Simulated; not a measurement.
# O8Sb6, r2SCAN: a self-consistent calculation at fixed positions

Program: an electronic-structure code (development build), plane waves with its own PAW datasets. The cell is a known structure type with other elements put in, then strained and with its atoms displaced. It was generated, and needn't be a real material.

## Input

Lengths are in Å, energies in eV and positions fractional. Keys for the starting density, mixing and convergence are left out.

```yaml
crystal:
  lattice:
    - [-3.493206, 5.606943, -0.00941]
    - [3.499669, -0.006173, 6.043789]
    - [3.492826, 5.606706, -0.001761]
  atoms:
    - { symbol: O, position: [0.300787, 0.091643, 0.201099] }
    - { symbol: O, position: [0.749261, 0.045554, 0.278751] }
    - { symbol: O, position: [0.264767, 0.39818, 0.834723] }
    - { symbol: O, position: [0.200569, 0.427889, 0.298084] }
    - { symbol: O, position: [0.676854, 0.867774, 0.83316] }
    - { symbol: O, position: [0.231922, 0.916905, 0.73356] }
    - { symbol: O, position: [0.753817, 0.555585, 0.232127] }
    - { symbol: O, position: [0.871136, 0.575116, 0.688205] }
    - { symbol: Sb, position: [0.105264, 0.231631, 0.13798] }
    - { symbol: Sb, position: [0.863971, 0.764791, 0.860879] }
    - { symbol: Sb, position: [0.473714, 0.25458, 0.452136] }
    - { symbol: Sb, position: [0.787731, 0.219115, 0.815433] }
    - { symbol: Sb, position: [0.557856, 0.765132, 0.544609] }
    - { symbol: Sb, position: [0.227739, 0.767717, 0.183201] }
kpoints:
  mp_grid: { grid: [4, 3, 4], shift: [0.5, 0.0, 0.5] }
magnetization:
  spin_polarized: false
scf:
  occupations: { method: fermi_dirac }
  lower_state_search: "off"
hamiltonian:
  pseudopotentials: { kind: paw }
  xc: r2scan
basis:
  ecutwfc: 500
```

## Result

- Free energy: -43526.3923 eV per cell, -3109.0280 eV per atom (its zero depends on the PAW datasets)
- Energy extrapolated to zero smearing: -43526.3053 eV per cell
- Valence electrons: 138
- k-points at the start of the run: 24
- Spin: not polarised

Electrons near each atom are the smooth valence density's integral over a sphere (radii in Å: O 0.95, Sb 1.40). The spheres may overlap, only waves up to 11 Å⁻¹ are summed, and the values aren't ionic charges.

| Atom | Electrons |
|---|---|
| O 1 | 5.69 |
| O 2 | 5.84 |
| O 3 | 5.94 |
| O 4 | 5.61 |
| O 5 | 5.97 |
| O 6 | 5.66 |
| O 7 | 5.67 |
| O 8 | 5.67 |
| Sb 9 | 14.36 |
| Sb 10 | 14.25 |
| Sb 11 | 13.00 |
| Sb 12 | 12.85 |
| Sb 13 | 13.19 |
| Sb 14 | 12.81 |

Long-wave Fourier components of the smooth valence density, as its integral over the cell times exp(-iG·r), in electrons:

| h k l | d, Å | Re | Im |
|---|---|---|---|
| 0 1 0 | 6.040 | 6.11 | 1.02 |
| 1 0 1 | 5.607 | -1.75 | -1.23 |
| 1 -1 0 | 5.329 | 5.24 | 2.46 |
| 0 1 1 | 5.324 | -9.07 | 0.53 |
| 0 0 1 | 5.321 | 4.58 | -1.33 |
| 1 0 0 | 5.317 | 0.21 | 2.19 |
| 1 -1 1 | 4.113 | 1.57 | 4.70 |
| 1 1 1 | 4.105 | -1.78 | -3.85 |
| 1 -1 -1 | 3.493 | 1.54 | 3.08 |
| 1 -2 0 | 3.336 | -10.8 | 3.93 |
| 0 2 1 | 3.332 | -15.3 | -5.57 |
| 0 1 -1 | 3.330 | 15.5 | -1.19 |
| 1 1 0 | 3.327 | -14.0 | 0.11 |
| 2 -1 1 | 3.182 | 38.4 | -4.91 |

This state isn't known to be the ground state.
